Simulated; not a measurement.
# Li2Cl8Gd2, PBE: a self-consistent calculation at fixed positions

Program: an electronic-structure code (development build), plane waves with its own PAW datasets. The cell is strained, with displaced atoms. It was generated, and needn't be a real material.

## Input

Lengths are in Å, energies in eV and positions fractional. Keys for the starting density, mixing and convergence are left out.

```yaml
crystal:
  lattice:
    - [0.045414, 6.374578, 0.016013]
    - [6.359918, 0.045414, -0.01195]
    - [3.214835, 3.19369, -6.462475]
  atoms:
    - { symbol: Li, position: [0.358892, 0.114375, 0.752255] }
    - { symbol: Li, position: [0.624972, 0.857204, 0.255203] }
    - { symbol: Cl, position: [0.871043, 0.685829, 0.075323] }
    - { symbol: Cl, position: [0.193232, 0.015737, 0.575288] }
    - { symbol: Cl, position: [0.525921, 0.265001, 0.087817] }
    - { symbol: Cl, position: [0.746164, 0.423303, 0.570029] }
    - { symbol: Cl, position: [0.121879, 0.321127, 0.908858] }
    - { symbol: Cl, position: [0.830201, 0.956039, 0.426868] }
    - { symbol: Cl, position: [0.481894, 0.735722, 0.922714] }
    - { symbol: Cl, position: [0.27969, 0.604536, 0.412196] }
    - { symbol: Gd, position: [0.892797, 0.643224, 0.718323] }
    - { symbol: Gd, position: [0.09957, 0.365052, 0.276336] }
kpoints:
  mp_grid: { grid: [3, 3, 3], shift: [0.0, 0.0, 0.5] }
magnetization:
  spin_polarized: false
scf:
  occupations: { method: fermi_dirac }
  lower_state_search: "off"
hamiltonian:
  pseudopotentials: { kind: paw }
  xc: pbe
basis:
  ecutwfc: 420
```

## Result

- Free energy: -27718.5376 eV per cell, -2309.8781 eV per atom (its zero depends on the PAW datasets)
- Energy extrapolated to zero smearing: -27717.7359 eV per cell
- Valence electrons: 98
- k-points at the start of the run: 14
- Spin: not polarised

Electrons near each atom are the smooth valence density's integral over a sphere (radii in Å: Li 1.40, Cl 1.28, Gd 1.40). The spheres may overlap, only waves up to 11 Å⁻¹ are summed, and the values aren't ionic charges.

| Atom | Electrons |
|---|---|
| Li 1 | 2.74 |
| Li 2 | 2.85 |
| Cl 3 | 6.27 |
| Cl 4 | 6.31 |
| Cl 5 | 6.25 |
| Cl 6 | 6.32 |
| Cl 7 | 6.25 |
| Cl 8 | 6.33 |
| Cl 9 | 6.26 |
| Cl 10 | 6.29 |
| Gd 11 | 15.87 |
| Gd 12 | 15.76 |

Long-wave Fourier components of the smooth valence density, as its integral over the cell times exp(-iG·r), in electrons:

| h k l | d, Å | Re | Im |
|---|---|---|---|
| 0 0 1 | 6.464 | -5.96 | -0.43 |
| 1 0 0 | 5.729 | 20.8 | 0.58 |
| 0 1 1 | 5.715 | -18.7 | -0.48 |
| 1 0 1 | 5.705 | -20.4 | 0.69 |
| 0 1 0 | 5.698 | -20.0 | 2.80 |
| 1 1 1 | 4.534 | -0.05 | -0.53 |
| 1 -1 0 | 4.470 | 3.57 | -0.91 |
| 1 1 0 | 3.714 | -26.5 | -1.49 |
| 1 1 2 | 3.711 | 26.7 | 0.40 |
| 1 -1 -1 | 3.688 | -24.6 | 0.50 |
| 1 -1 1 | 3.666 | 27.6 | 2.17 |
| 1 0 -1 | 3.579 | -0.04 | -0.51 |
| 0 1 2 | 3.574 | 11.1 | 1.01 |
| 1 0 2 | 3.562 | -2.21 | 1.16 |

This state isn't known to be the ground state.
